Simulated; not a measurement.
# CdRb2Se2O6, a composed functional: a self-consistent calculation at fixed positions

Program: an electronic-structure code (development build), plane waves with its own PAW datasets. The cell is a slab in vacuum. It was generated, and needn't be a real material.

## Input

Lengths are in Å, energies in eV and positions fractional. Keys for the starting density, mixing and convergence are left out.

```yaml
crystal:
  lattice:
    - [5.700314, 0.0, 0.0]
    - [0.109597, -9.278488, 0.0]
    - [0.0, 0.0, 13.210848]
  atoms:
    - { symbol: Cd, position: [0.680293, 0.237884, 0.168155] }
    - { symbol: Rb, position: [0.170185, 0.91243, 0.227974] }
    - { symbol: Rb, position: [0.177524, 0.569681, 0.109767] }
    - { symbol: Se, position: [0.180157, 0.175804, 0.042124] }
    - { symbol: Se, position: [0.669968, 0.930677, 0.040069] }
    - { symbol: O, position: [0.951867, 0.29332, 0.050848] }
    - { symbol: O, position: [0.414064, 0.290218, 0.048885] }
    - { symbol: O, position: [0.668334, 0.488096, 0.181785] }
    - { symbol: O, position: [0.914276, 0.82723, 0.039019] }
    - { symbol: O, position: [0.671254, 0.993117, 0.148059] }
    - { symbol: O, position: [0.423223, 0.819141, 0.035271] }
kpoints:
  mp_grid: { grid: [3, 2, 1], shift: [0.0, 0.5, 0.0] }
magnetization:
  spin_polarized: false
scf:
  occupations: { method: fermi_dirac }
  lower_state_search: "off"
hamiltonian:
  pseudopotentials: { kind: paw }
  xc:
    exchange: { pbe: { weight: 1.0, kappa: 0.909, mu: 0.2601 } }
    correlation: lyp
basis:
  ecutwfc: 420
```

## Result

- Free energy: -29274.7834 eV per cell, -2661.3439 eV per atom (its zero depends on the PAW datasets)
- Energy extrapolated to zero smearing: -29274.6267 eV per cell
- Valence electrons: 106
- k-points at the start of the run: 3
- Spin: not polarised

Electrons near each atom are the smooth valence density's integral over a sphere (radii in Å: Cd 1.40, Rb 1.40, Se 1.40, O 0.95). The spheres may overlap, only waves up to 11 Å⁻¹ are summed, and the values aren't ionic charges.

| Atom | Electrons |
|---|---|
| Cd 1 | 18.62 |
| Rb 2 | 7.43 |
| Rb 3 | 7.43 |
| Se 4 | 16.01 |
| Se 5 | 17.39 |
| O 6 | 5.69 |
| O 7 | 5.67 |
| O 8 | 5.31 |
| O 9 | 5.70 |
| O 10 | 5.97 |
| O 11 | 5.62 |

Long-wave Fourier components of the smooth valence density, as its integral over the cell times exp(-iG·r), in electrons:

| h k l | d, Å | Re | Im |
|---|---|---|---|
| 0 0 1 | 13.211 | 76.6 | -55.1 |
| 0 1 0 | 9.278 | 23.3 | -19.2 |
| 0 1 1 | 7.593 | 5.65 | -20.7 |
| 0 1 -1 | 7.593 | 31.9 | -5.29 |
| 0 0 2 | 6.605 | 24.2 | -60.7 |
| 1 0 0 | 5.700 | -7.08 | 12.4 |
| 0 1 2 | 5.381 | -3.05 | -6.35 |
| 0 1 -2 | 5.381 | 29.3 | 8.56 |
| 1 0 1 | 5.234 | 7.96 | 11.7 |
| 1 0 -1 | 5.234 | -16.0 | 0.05 |
| 1 1 0 | 4.883 | 0.09 | 8.63 |
| 1 -1 0 | 4.831 | -7.33 | 5.54 |
| 0 2 0 | 4.639 | -13.9 | 13.1 |
| 1 1 1 | 4.580 | -5.10 | -6.55 |

This state isn't known to be the ground state.
